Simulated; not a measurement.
# KErTe2, r2SCAN: a self-consistent calculation at fixed positions

Program: an electronic-structure code (development build), plane waves with its own PAW datasets. The cell is strained, with displaced atoms. It was generated, and needn't be a real material.

## Input

Lengths are in Å, energies in eV and positions fractional. Keys for the starting density, mixing and convergence are left out.

```yaml
crystal:
  lattice:
    - [2.266653, 3.814228, -0.050181]
    - [-2.328357, 3.849852, 0.023922]
    - [-0.115371, -2.582501, 7.777242]
  atoms:
    - { symbol: K, position: [0.559904, 0.50916, 0.497145] }
    - { symbol: Er, position: [0.004031, 0.999652, 0.0169] }
    - { symbol: Te, position: [0.257986, 0.192536, 0.760858] }
    - { symbol: Te, position: [0.730728, 0.763643, 0.178576] }
kpoints:
  mp_grid: { grid: [5, 5, 3], shift: [0.5, 0.5, 0.0] }
magnetization:
  spin_polarized: false
scf:
  occupations: { method: fermi_dirac }
  lower_state_search: standard
hamiltonian:
  pseudopotentials: { kind: paw }
  xc: r2scan
basis:
  ecutwfc: 500
```

## Result

- Free energy: -27634.0378 eV per cell, -6908.5094 eV per atom (its zero depends on the PAW datasets)
- Energy extrapolated to zero smearing: -27633.8455 eV per cell
- Valence electrons: 63
- k-points at the start of the run: 38
- Spin: not polarised

Electrons near each atom are the smooth valence density's integral over a sphere (radii in Å: K 1.40, Er 1.40, Te 1.40). The spheres may overlap, only waves up to 11 Å⁻¹ are summed, and the values aren't ionic charges.

| Atom | Electrons |
|---|---|
| K 1 | 7.86 |
| Er 2 | 19.96 |
| Te 3 | 14.18 |
| Te 4 | 14.35 |

Long-wave Fourier components of the smooth valence density, as its integral over the cell times exp(-iG·r), in electrons:

| h k l | d, Å | Re | Im |
|---|---|---|---|
| 0 0 1 | 7.765 | 19.5 | -0.81 |
| 0 1 0 | 3.928 | 15.7 | 1.13 |
| 0 0 2 | 3.883 | 3.84 | -10.7 |
| 1 0 0 | 3.837 | 8.93 | 1.78 |
| 1 1 -1 | 3.785 | 2.20 | 4.13 |
| 1 0 -1 | 3.745 | 0.01 | 2.44 |
| 0 1 -1 | 3.727 | 2.39 | 2.37 |
| 1 1 0 | 3.632 | 0.03 | -6.58 |
| 0 1 1 | 3.318 | 40.2 | 4.78 |
| 1 1 -2 | 3.212 | 35.1 | -2.87 |
| 1 0 1 | 3.200 | 38.2 | 0.38 |
| 1 0 -2 | 3.045 | 2.18 | 7.48 |
| 0 1 -2 | 2.984 | -3.18 | 6.60 |
| 1 1 1 | 2.949 | 7.58 | -0.63 |

This state isn't known to be the ground state.
